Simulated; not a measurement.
# Na4Se2, LDA with spin-orbit coupling: a self-consistent calculation at fixed positions

Program: an electronic-structure code (development build), plane waves with its own PAW datasets. The cell is strained, with displaced atoms. It was generated, and needn't be a real material.

## Input

Lengths are in Å, energies in eV and positions fractional. Keys for the starting density, mixing and convergence are left out.

```yaml
crystal:
  lattice:
    - [-3.52217, 0.021292, 3.478384]
    - [3.486791, 0.005172, 3.443005]
    - [-0.016119, 6.987578, 0.026464]
  atoms:
    - { symbol: Na, position: [0.995354, 0.504474, 0.249817] }
    - { symbol: Na, position: [0.49628, 0.998712, 0.748307] }
    - { symbol: Na, position: [0.000473, 0.498545, 0.743992] }
    - { symbol: Na, position: [0.51158, 0.999866, 0.250687] }
    - { symbol: Se, position: [0.992688, 0.999094, 0.000603] }
    - { symbol: Se, position: [0.498201, 0.492819, 0.500202] }
kpoints:
  mp_grid: { grid: [4, 4, 3], shift: [0.5, 0.0, 0.0] }
magnetization:
  noncollinear: true
  spin_orbit: true
scf:
  occupations: { method: fermi_dirac }
hamiltonian:
  pseudopotentials: { kind: paw_fr }
  xc: lda
basis:
  ecutwfc: 420
```

## Result

- Free energy: -16639.5639 eV per cell, -2773.2606 eV per atom (its zero depends on the PAW datasets)
- Energy extrapolated to zero smearing: -16639.5639 eV per cell
- Valence electrons: 68
- k-points at the start of the run: 24
- Spin: spinor wavefunctions, with every site's spin moment under 0.01 μB

Electrons near each atom are the smooth valence density's integral over a sphere (radii in Å: Na 1.40, Se 1.40). The spheres may overlap, only waves up to 11 Å⁻¹ are summed, and the values aren't ionic charges.

| Atom | Electrons |
|---|---|
| Na 1 | 8.24 |
| Na 2 | 8.24 |
| Na 3 | 8.24 |
| Na 4 | 8.24 |
| Se 5 | 14.97 |
| Se 6 | 14.98 |

Long-wave Fourier components of the smooth valence density, as its integral over the cell times exp(-iG·r), in electrons:

| h k l | d, Å | Re | Im |
|---|---|---|---|
| 0 0 1 | 6.987 | -0.42 | -0.04 |
| 1 0 0 | 4.950 | 0.00 | 1.07 |
| 0 1 0 | 4.900 | 0.02 | -0.34 |
| 1 0 1 | 4.056 | 26.7 | 0.66 |
| 1 0 -1 | 4.023 | 24.7 | 0.83 |
| 0 1 1 | 4.016 | 26.1 | 0.59 |
| 0 1 -1 | 4.008 | 25.7 | 0.72 |
| 1 -1 0 | 3.504 | -4.10 | 0.17 |
| 0 0 2 | 3.494 | -4.11 | -0.76 |
| 1 1 0 | 3.461 | -4.19 | 1.52 |
| 1 -1 1 | 3.138 | 0.48 | 0.78 |
| 1 -1 -1 | 3.127 | 0.21 | 0.88 |
| 1 1 1 | 3.110 | 1.08 | -0.08 |
| 1 1 -1 | 3.092 | -0.38 | -0.01 |

This state isn't known to be the ground state.
